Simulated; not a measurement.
# NdS, r2SCAN +U with spin-orbit coupling: a self-consistent calculation at fixed positions

Program: an electronic-structure code (development build), plane waves with its own PAW datasets. The cell is a known structure type with other elements put in, at an estimated volume. It was generated, and needn't be a real material.

## Input

Lengths are in Å, energies in eV and positions fractional. Keys for the starting density, mixing and convergence are left out.

```yaml
crystal:
  lattice:
    - [0.0, 3.062449, 3.062449]
    - [3.062449, 0.0, 3.062449]
    - [3.062449, 3.062449, 0.0]
  atoms:
    - { symbol: Nd, position: [0.0, 0.0, 0.0] }
    - { symbol: S, position: [0.5, 0.5, 0.5] }
kpoints:
  mp_grid: { grid: [5, 5, 5], shift: [0.0, 0.0, 0.0] }
magnetization:
  noncollinear: true
  spin_orbit: true
scf:
  occupations: { method: fermi_dirac }
hamiltonian:
  pseudopotentials: { kind: paw_fr }
  xc: r2scan
  hubbard:
    projectors: all-electron-ortho-atomic
    sites: [{ species: Nd, l: f, u: 3.34, j: 0.75 }]
basis:
  ecutwfc: 500
```

## Result

- Free energy: -8235.9777 eV per cell, -4117.9889 eV per atom (its zero depends on the PAW datasets)
- Energy extrapolated to zero smearing: -8235.9375 eV per cell
- Valence electrons: 20
- k-points at the start of the run: 63 (the crystal's symmetry wasn't imposed)
- Spin: spinor wavefunctions, with every site's spin moment under 0.01 μB

Electrons near each atom are the smooth valence density's integral over a sphere (radii in Å: Nd 1.40, S 1.32). The spheres may overlap, only waves up to 11 Å⁻¹ are summed, and the values aren't ionic charges.

| Atom | Electrons |
|---|---|
| Nd 1 | 11.50 |
| S 2 | 5.34 |

Eigenvalues of the Hubbard occupation matrices (spin and orbital together):

- Nd 1 4f: 0.00 0.00 0.00 0.00 0.00 0.00 0.01 0.01 0.01 0.01 0.84 0.84 0.97 0.97

Long-wave Fourier components of the smooth valence density, as its integral over the cell times exp(-iG·r), in electrons:

| h k l | d, Å | Re | Im |
|---|---|---|---|
| 0 0 1 | 3.536 | 4.49 | 0.00 |
| 0 1 0 | 3.536 | 4.49 | 0.00 |
| 1 0 0 | 3.536 | 4.49 | 0.00 |
| 1 1 1 | 3.536 | 4.49 | 0.00 |
| 0 1 1 | 3.062 | 9.59 | 0.00 |
| 1 0 1 | 3.062 | 9.59 | 0.00 |
| 1 1 0 | 3.062 | 9.59 | 0.00 |
| 1 2 1 | 2.166 | 5.06 | 0.00 |
| 2 1 1 | 2.166 | 5.04 | 0.00 |
| 0 1 -1 | 2.166 | 5.04 | 0.00 |
| 1 0 -1 | 2.166 | 5.06 | 0.00 |
| 1 1 2 | 2.166 | 5.06 | 0.00 |
| 1 -1 0 | 2.166 | 5.03 | 0.00 |
| 0 1 2 | 1.847 | 2.22 | 0.00 |

A later search on this cell and these settings reached a state 2176 meV per atom lower, so the state above isn't the ground state. An open f shell has many self-consistent states, and a run often ends in a higher one.
